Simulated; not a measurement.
# GeMn3, r2SCAN: a self-consistent calculation at fixed positions

Program: an electronic-structure code (development build), plane waves with its own PAW datasets. The cell is strained, with displaced atoms. It was generated, and needn't be a real material.

## Input

Lengths are in Å, energies in eV and positions fractional. Keys for the starting density, mixing and convergence are left out.

```yaml
crystal:
  lattice:
    - [3.892648, 0.019856, -0.018152]
    - [0.019856, 3.938862, 0.006541]
    - [-0.018152, 0.006541, 3.915405]
  atoms:
    - { symbol: Ge, position: [0.001704, 0.009899, 0.985992] }
    - { symbol: Mn, position: [0.985874, 0.494755, 0.502624] }
    - { symbol: Mn, position: [0.476745, 0.011753, 0.494692] }
    - { symbol: Mn, position: [0.440535, 0.474084, 0.972659] }
kpoints:
  mp_grid: { grid: [5, 5, 5], shift: [0.5, 0.0, 0.5] }
magnetization:
  spin_polarized: false
scf:
  occupations: { method: fermi_dirac, width: 0.0347 }
  lower_state_search: "off"
hamiltonian:
  pseudopotentials: { kind: paw }
  xc: r2scan
basis:
  ecutwfc: 500
```

## Result

- Free energy: -16010.4719 eV per cell, -4002.6180 eV per atom (its zero depends on the PAW datasets)
- Energy extrapolated to zero smearing: -16010.4517 eV per cell
- Valence electrons: 59
- k-points at the start of the run: 63
- Spin: not polarised

Electrons near each atom are the smooth valence density's integral over a sphere (radii in Å: Ge 1.40, Mn 1.40). The spheres may overlap, only waves up to 11 Å⁻¹ are summed, and the values aren't ionic charges.

| Atom | Electrons |
|---|---|
| Ge 1 | 13.04 |
| Mn 2 | 14.35 |
| Mn 3 | 14.35 |
| Mn 4 | 14.43 |

Long-wave Fourier components of the smooth valence density, as the integral over the cell of the density times exp(-iG·r), in electrons:

| h k l | d, Å | Re | Im |
|---|---|---|---|
| 0 1 0 | 3.939 | -0.85 | -3.93 |
| 0 0 1 | 3.915 | -1.17 | 2.83 |
| 1 0 0 | 3.892 | -0.06 | -5.19 |
| 1 1 0 | 2.783 | -1.96 | 2.53 |
| 0 1 1 | 2.781 | -0.05 | -2.47 |
| 1 0 -1 | 2.773 | -0.45 | -2.82 |
| 0 1 -1 | 2.772 | -0.66 | 0.26 |
| 1 -1 0 | 2.755 | -0.56 | -0.15 |
| 1 0 1 | 2.748 | 0.68 | -3.35 |
| 1 1 -1 | 2.273 | 32.5 | 3.23 |
| 1 1 1 | 2.264 | 31.0 | 7.33 |
| 1 -1 -1 | 2.263 | 32.9 | 2.21 |
| 1 -1 1 | 2.243 | 31.9 | 6.60 |
| 0 2 0 | 1.969 | 28.6 | 0.86 |

This state isn't known to be the ground state. Spin polarisation was switched off, and a magnetic state may lie much lower.
